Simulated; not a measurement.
# O6Ga2In2, PBE: a self-consistent calculation at fixed positions

Program: an electronic-structure code (development build), plane waves with its own PAW datasets. The cell is strained, with displaced atoms. It was generated, and needn't be a real material.

## Input

Lengths are in Å, energies in eV and positions fractional. Keys for the starting density, mixing and convergence are left out.

```yaml
crystal:
  lattice:
    - [1.673281, 2.966264, 0.002435]
    - [-1.66799, 2.96321, -0.016099]
    - [0.06741, -0.028693, 12.69182]
  atoms:
    - { symbol: O, position: [0.330353, 0.327355, 0.086356] }
    - { symbol: O, position: [0.672138, 0.654485, 0.586444] }
    - { symbol: O, position: [0.344537, 0.331392, 0.416858] }
    - { symbol: O, position: [0.661048, 0.663121, 0.917399] }
    - { symbol: O, position: [0.02716, 0.990181, 0.251137] }
    - { symbol: O, position: [0.99746, 0.01826, 0.748935] }
    - { symbol: Ga, position: [0.347345, 0.333661, 0.249005] }
    - { symbol: Ga, position: [0.659209, 0.650512, 0.750246] }
    - { symbol: In, position: [0.036257, 0.977044, 0.996133] }
    - { symbol: In, position: [0.984897, 0.001573, 0.491968] }
kpoints:
  mp_grid: { grid: [6, 6, 2], shift: [0.5, 0.5, 0.5] }
magnetization:
  spin_polarized: false
scf:
  occupations: { method: gaussian, width: 0.0221 }
  lower_state_search: "off"
hamiltonian:
  pseudopotentials: { kind: paw }
  xc: pbe
basis:
  ecutwfc: 420
```

## Result

- Free energy: -22167.8134 eV per cell, -2216.7813 eV per atom (its zero depends on the PAW datasets)
- Energy extrapolated to zero smearing: -22167.8134 eV per cell
- Valence electrons: 88
- k-points at the start of the run: 36
- Spin: not polarised

Electrons near each atom are the smooth valence density's integral over a sphere (radii in Å: O 0.95, Ga 1.40, In 1.40). The spheres may overlap, only waves up to 11 Å⁻¹ are summed, and the values aren't ionic charges.

| Atom | Electrons |
|---|---|
| O 1 | 5.64 |
| O 2 | 5.62 |
| O 3 | 5.69 |
| O 4 | 5.68 |
| O 5 | 5.71 |
| O 6 | 5.73 |
| Ga 7 | 12.50 |
| Ga 8 | 12.57 |
| In 9 | 11.55 |
| In 10 | 11.54 |

Long-wave Fourier components of the smooth valence density, as the integral over the cell of the density times exp(-iG·r), in electrons:

| h k l | d, Å | Re | Im |
|---|---|---|---|
| 0 0 1 | 12.691 | 0.03 | -0.33 |
| 0 0 2 | 6.346 | -1.27 | 1.24 |
| 0 0 3 | 4.230 | 0.12 | -0.72 |
| 0 0 4 | 3.173 | 33.2 | 2.89 |
| 1 1 0 | 2.965 | 8.27 | -1.35 |
| 1 0 0 | 2.913 | 4.43 | -1.33 |
| 0 1 0 | 2.909 | 4.87 | -0.09 |
| 1 1 -1 | 2.890 | -24.5 | -1.99 |
| 1 1 1 | 2.884 | 23.7 | -1.04 |
| 1 0 1 | 2.844 | -23.1 | -2.23 |
| 0 1 -1 | 2.842 | 21.6 | 2.43 |
| 1 0 -1 | 2.835 | 22.7 | -2.79 |
| 0 1 1 | 2.828 | -21.4 | 0.02 |
| 1 1 -2 | 2.691 | 8.09 | -0.60 |

This state isn't known to be the ground state.
